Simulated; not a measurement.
# Al2W2O8, a composed functional +U: a self-consistent calculation at fixed positions

Program: an electronic-structure code (development build), plane waves with its own PAW datasets. The cell is strained, with displaced atoms. It was generated, and needn't be a real material.

## Input

Lengths are in Å, energies in eV and positions fractional. Keys for the starting density, mixing and convergence are left out.

```yaml
crystal:
  lattice:
    - [4.58125, 2.88851, -0.00696]
    - [4.576182, -2.880453, 0.007993]
    - [0.182702, 0.012054, -4.5704]
  atoms:
    - { symbol: Al, position: [0.274005, 0.240854, 0.498962] }
    - { symbol: Al, position: [0.701521, 0.756856, 0.458571] }
    - { symbol: W, position: [0.776201, 0.252024, 0.973235] }
    - { symbol: W, position: [0.268849, 0.737454, 0.024803] }
    - { symbol: O, position: [0.361262, 0.922119, 0.691245] }
    - { symbol: O, position: [0.075165, 0.601076, 0.281465] }
    - { symbol: O, position: [0.617703, 0.115161, 0.313373] }
    - { symbol: O, position: [0.899603, 0.393646, 0.679955] }
    - { symbol: O, position: [0.115913, 0.103666, 0.242472] }
    - { symbol: O, position: [0.921851, 0.865127, 0.764609] }
    - { symbol: O, position: [0.403534, 0.390551, 0.794879] }
    - { symbol: O, position: [0.638907, 0.548117, 0.20272] }
kpoints:
  mp_grid: { grid: [4, 4, 4], shift: [0.0, 0.0, 0.0] }
magnetization:
  spin_polarized: false
scf:
  occupations: { method: fermi_dirac, width: 0.1242 }
  lower_state_search: "off"
hamiltonian:
  pseudopotentials: { kind: paw }
  xc: { exchange: r2scan, correlation: pbe }
  hubbard:
    projectors: all-electron-ortho-atomic
    sites: [{ species: W, l: d, u_eff: 0.78 }]
basis:
  ecutwfc: 500
```

## Result

- Free energy: -26426.9858 eV per cell, -2202.2488 eV per atom (its zero depends on the PAW datasets)
- Energy extrapolated to zero smearing: -26426.9610 eV per cell
- Valence electrons: 82
- k-points at the start of the run: 36
- Spin: not polarised

Electrons near each atom are the smooth valence density's integral over a sphere (radii in Å: Al 1.40, W 1.40, O 0.95). The spheres may overlap, only waves up to 11 Å⁻¹ are summed, and the values aren't ionic charges.

| Atom | Electrons |
|---|---|
| Al 1 | 3.98 |
| Al 2 | 3.37 |
| W 3 | 13.46 |
| W 4 | 13.00 |
| O 5 | 5.91 |
| O 6 | 5.86 |
| O 7 | 5.89 |
| O 8 | 5.94 |
| O 9 | 5.84 |
| O 10 | 5.73 |
| O 11 | 5.87 |
| O 12 | 6.05 |

Eigenvalues of the Hubbard occupation matrices (for one spin):

- W 3 5d: 0.29 0.32 0.35 0.38 0.54
- W 4 5d: 0.28 0.30 0.34 0.37 0.63

Long-wave Fourier components of the smooth valence density, as its integral over the cell times exp(-iG·r), in electrons:

| h k l | d, Å | Re | Im |
|---|---|---|---|
| 1 0 0 | 4.883 | 2.53 | 0.08 |
| 0 1 0 | 4.877 | -1.83 | -2.30 |
| 1 1 0 | 4.575 | 17.6 | -2.33 |
| 0 0 1 | 4.570 | 13.6 | -0.54 |
| 1 0 1 | 3.381 | -0.76 | -0.45 |
| 0 1 1 | 3.363 | -2.43 | 2.19 |
| 0 1 -1 | 3.307 | -4.18 | -0.29 |
| 1 1 1 | 3.300 | 18.2 | 0.02 |
| 1 0 -1 | 3.295 | -0.78 | -0.28 |
| 1 1 -1 | 3.171 | 18.9 | -0.82 |
| 1 -1 0 | 2.884 | -13.5 | -4.43 |
| 2 1 0 | 2.698 | -2.15 | 0.12 |
| 1 2 0 | 2.695 | -3.18 | -0.70 |
| 1 -1 1 | 2.445 | -3.12 | 2.27 |

This state isn't known to be the ground state.
